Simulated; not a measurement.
# Sc2O2Cl2, PBE: a self-consistent calculation at fixed positions

Program: an electronic-structure code (development build), plane waves with its own PAW datasets. The cell is a known structure type with other elements put in, at an estimated volume. It was generated, and needn't be a real material.

## Input

Lengths are in Å, energies in eV and positions fractional. Keys for the starting density, mixing and convergence are left out.

```yaml
crystal:
  lattice:
    - [3.807366, 0.0, 0.0]
    - [0.0, 3.807366, 0.0]
    - [0.0, 0.0, 6.426245]
  atoms:
    - { symbol: Sc, position: [0.0, 0.5, 0.17] }
    - { symbol: Sc, position: [0.5, 0.0, 0.83] }
    - { symbol: O, position: [0.0, 0.0, 0.0] }
    - { symbol: O, position: [0.5, 0.5, 0.0] }
    - { symbol: Cl, position: [0.0, 0.5, 0.63] }
    - { symbol: Cl, position: [0.5, 0.0, 0.37] }
kpoints:
  mp_grid: { grid: [5, 5, 3], shift: [0.0, 0.0, 0.0] }
magnetization:
  spin_polarized: false
scf:
  occupations: { method: cold, width: 0.0708 }
  lower_state_search: "off"
hamiltonian:
  pseudopotentials: { kind: paw }
  xc: pbe
basis:
  ecutwfc: 420
```

## Result

- Free energy: -7576.9774 eV per cell, -1262.8296 eV per atom (its zero depends on the PAW datasets)
- Energy extrapolated to zero smearing: -7576.9774 eV per cell
- Valence electrons: 48
- k-points at the start of the run: 12
- Spin: not polarised

Electrons near each atom are the smooth valence density's integral over a sphere (radii in Å: Sc 1.40, O 0.95, Cl 1.28). The spheres may overlap, only waves up to 11 Å⁻¹ are summed, and the values aren't ionic charges.

| Atom | Electrons |
|---|---|
| Sc 1 | 9.49 |
| Sc 2 | 9.49 |
| O 3 | 5.68 |
| O 4 | 5.68 |
| Cl 5 | 6.25 |
| Cl 6 | 6.25 |

Long-wave Fourier components of the smooth valence density, as its integral over the cell times exp(-iG·r), in electrons:

| h k l | d, Å | Re | Im |
|---|---|---|---|
| 0 0 1 | 6.426 | 12.2 | 0.00 |
| 0 1 1 | 3.276 | 0.00 | 5.87 |
| 0 1 -1 | 3.276 | 0.00 | -5.87 |
| 1 0 1 | 3.276 | 0.00 | -5.87 |
| 1 0 -1 | 3.276 | 0.00 | 5.87 |
| 0 0 2 | 3.213 | 2.06 | 0.00 |
| 1 1 0 | 2.692 | -8.86 | 0.00 |
| 1 -1 0 | 2.692 | -8.86 | 0.00 |
| 1 1 1 | 2.483 | 6.24 | 0.00 |
| 1 1 -1 | 2.483 | 6.24 | 0.00 |
| 1 -1 1 | 2.483 | 6.24 | 0.00 |
| 1 -1 -1 | 2.483 | 6.24 | 0.00 |
| 0 1 2 | 2.456 | 0.00 | 13.8 |
| 0 1 -2 | 2.456 | 0.00 | -13.8 |

This state isn't known to be the ground state.
